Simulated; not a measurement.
# Ca4Se4, r2SCAN: a self-consistent calculation at fixed positions

Program: an electronic-structure code (development build), plane waves with its own PAW datasets. The cell is a crystal's, with a point defect. It was generated, and needn't be a real material.

## Input

Lengths are in Å, energies in eV and positions fractional. Keys for the starting density, mixing and convergence are left out.

```yaml
crystal:
  lattice:
    - [-2.969216, 5.902637, 2.900339]
    - [3.011847, -3.03185, 6.004373]
    - [3.000533, 2.977689, -0.021424]
  atoms:
    - { symbol: Ca, position: [5.4e-05, 0.99466, 0.980531] }
    - { symbol: Ca, position: [0.989681, 0.483537, 0.582521] }
    - { symbol: Se, position: [0.505158, 0.742768, 0.751045] }
    - { symbol: Ca, position: [0.469032, 0.227833, 0.282958] }
    - { symbol: Se, position: [0.27896, 0.376153, 0.816784] }
    - { symbol: Ca, position: [0.256171, 0.880647, 0.382494] }
    - { symbol: Se, position: [0.735986, 0.1284, 0.596826] }
    - { symbol: Se, position: [0.727015, 0.639649, 0.095573] }
kpoints:
  mp_grid: { grid: [3, 3, 5], shift: [0.0, 0.0, 0.5] }
magnetization:
  spin_polarized: false
scf:
  occupations: { method: fermi_dirac }
  lower_state_search: "off"
hamiltonian:
  pseudopotentials: { kind: paw }
  xc: r2scan
basis:
  ecutwfc: 500
```

## Result

- Free energy: -29205.1417 eV per cell, -3650.6427 eV per atom (its zero depends on the PAW datasets)
- Energy extrapolated to zero smearing: -29205.0817 eV per cell
- Valence electrons: 104
- k-points at the start of the run: 23
- Spin: not polarised

Electrons near each atom are the smooth valence density's integral over a sphere (radii in Å: Ca 1.40, Se 1.40). The spheres may overlap, only waves up to 11 Å⁻¹ are summed, and the values aren't ionic charges.

| Atom | Electrons |
|---|---|
| Ca 1 | 8.46 |
| Ca 2 | 8.42 |
| Se 3 | 14.91 |
| Ca 4 | 8.54 |
| Se 5 | 15.10 |
| Ca 6 | 8.55 |
| Se 7 | 15.10 |
| Se 8 | 15.02 |

Long-wave Fourier components of the smooth valence density, as its integral over the cell times exp(-iG·r), in electrons:

| h k l | d, Å | Re | Im |
|---|---|---|---|
| 0 1 0 | 7.245 | -2.91 | 1.76 |
| 1 0 0 | 6.805 | -12.5 | 5.69 |
| 1 -1 0 | 5.488 | 8.51 | 10.1 |
| 1 1 0 | 4.560 | -5.11 | -1.78 |
| 0 0 1 | 4.051 | -0.25 | 17.6 |
| 1 0 1 | 4.023 | 5.80 | -3.77 |
| 0 2 0 | 3.622 | -7.97 | -6.70 |
| 0 1 1 | 3.612 | -5.58 | 4.99 |
| 1 -1 1 | 3.610 | -0.21 | -5.47 |
| 1 -2 0 | 3.473 | -10.7 | -6.63 |
| 0 1 -1 | 3.464 | -11.6 | 15.9 |
| 1 1 1 | 3.431 | -11.0 | -7.30 |
| 2 0 0 | 3.403 | -10.6 | 1.93 |
| 2 -1 0 | 3.324 | -3.71 | -11.3 |

This state isn't known to be the ground state.
